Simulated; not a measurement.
# Hg2CuHf, a composed functional: a self-consistent calculation at fixed positions

Program: an electronic-structure code (development build), plane waves with its own PAW datasets. The cell is strained, with displaced atoms. It was generated, and needn't be a real material.

## Input

Lengths are in Å, energies in eV and positions fractional. Keys for the starting density, mixing and convergence are left out.

```yaml
crystal:
  lattice:
    - [0.086753, 3.280559, 3.48284]
    - [3.574245, 0.009975, 3.559618]
    - [3.638974, 3.422067, -0.054755]
  atoms:
    - { symbol: Hg, position: [0.151146, 0.950724, 0.996023] }
    - { symbol: Hg, position: [0.737704, 0.739185, 0.813125] }
    - { symbol: Cu, position: [0.521611, 0.496499, 0.3948] }
    - { symbol: Hf, position: [0.237073, 0.279993, 0.332831] }
kpoints:
  mp_grid: { grid: [5, 5, 5], shift: [0.0, 0.0, 0.0] }
magnetization:
  spin_polarized: false
scf:
  occupations: { method: cold, width: 0.1786 }
  lower_state_search: "off"
hamiltonian:
  pseudopotentials: { kind: paw }
  xc: { exchange: { rpw86: 0.58, slater: 0.42 }, correlation: pbesol }
basis:
  ecutwfc: 420
```

## Result

- Free energy: -49669.0630 eV per cell, -12417.2658 eV per atom (its zero depends on the PAW datasets)
- Energy extrapolated to zero smearing: -49669.0627 eV per cell
- Valence electrons: 85
- k-points at the start of the run: 63
- Spin: not polarised

Electrons near each atom are the smooth valence density's integral over a sphere (radii in Å: Hg 1.40, Cu 1.40, Hf 1.40). The spheres may overlap, only waves up to 11 Å⁻¹ are summed, and the values aren't ionic charges.

| Atom | Electrons |
|---|---|
| Hg 1 | 19.01 |
| Hg 2 | 18.88 |
| Cu 3 | 18.77 |
| Hf 4 | 23.89 |

Long-wave Fourier components of the smooth valence density, as its integral over the cell times exp(-iG·r), in electrons:

| h k l | d, Å | Re | Im |
|---|---|---|---|
| 0 0 1 | 4.124 | -1.86 | -13.2 |
| 1 1 1 | 4.034 | 6.72 | -15.6 |
| 0 1 0 | 4.019 | -6.65 | -0.51 |
| 1 0 0 | 3.900 | -6.72 | -14.9 |
| 0 1 1 | 3.561 | -2.42 | 31.6 |
| 1 1 0 | 3.547 | -6.13 | -10.1 |
| 1 0 1 | 3.342 | -8.20 | 8.95 |
| 1 2 1 | 2.522 | 41.9 | -8.92 |
| 1 0 -1 | 2.503 | 36.9 | -4.69 |
| 1 1 2 | 2.492 | 27.6 | -13.4 |
| 0 1 -1 | 2.480 | 43.9 | 4.58 |
| 2 1 1 | 2.387 | 33.8 | -13.9 |
| 1 -1 0 | 2.385 | 39.5 | -7.39 |
| 0 1 2 | 2.164 | 12.3 | -10.6 |

This state isn't known to be the ground state.
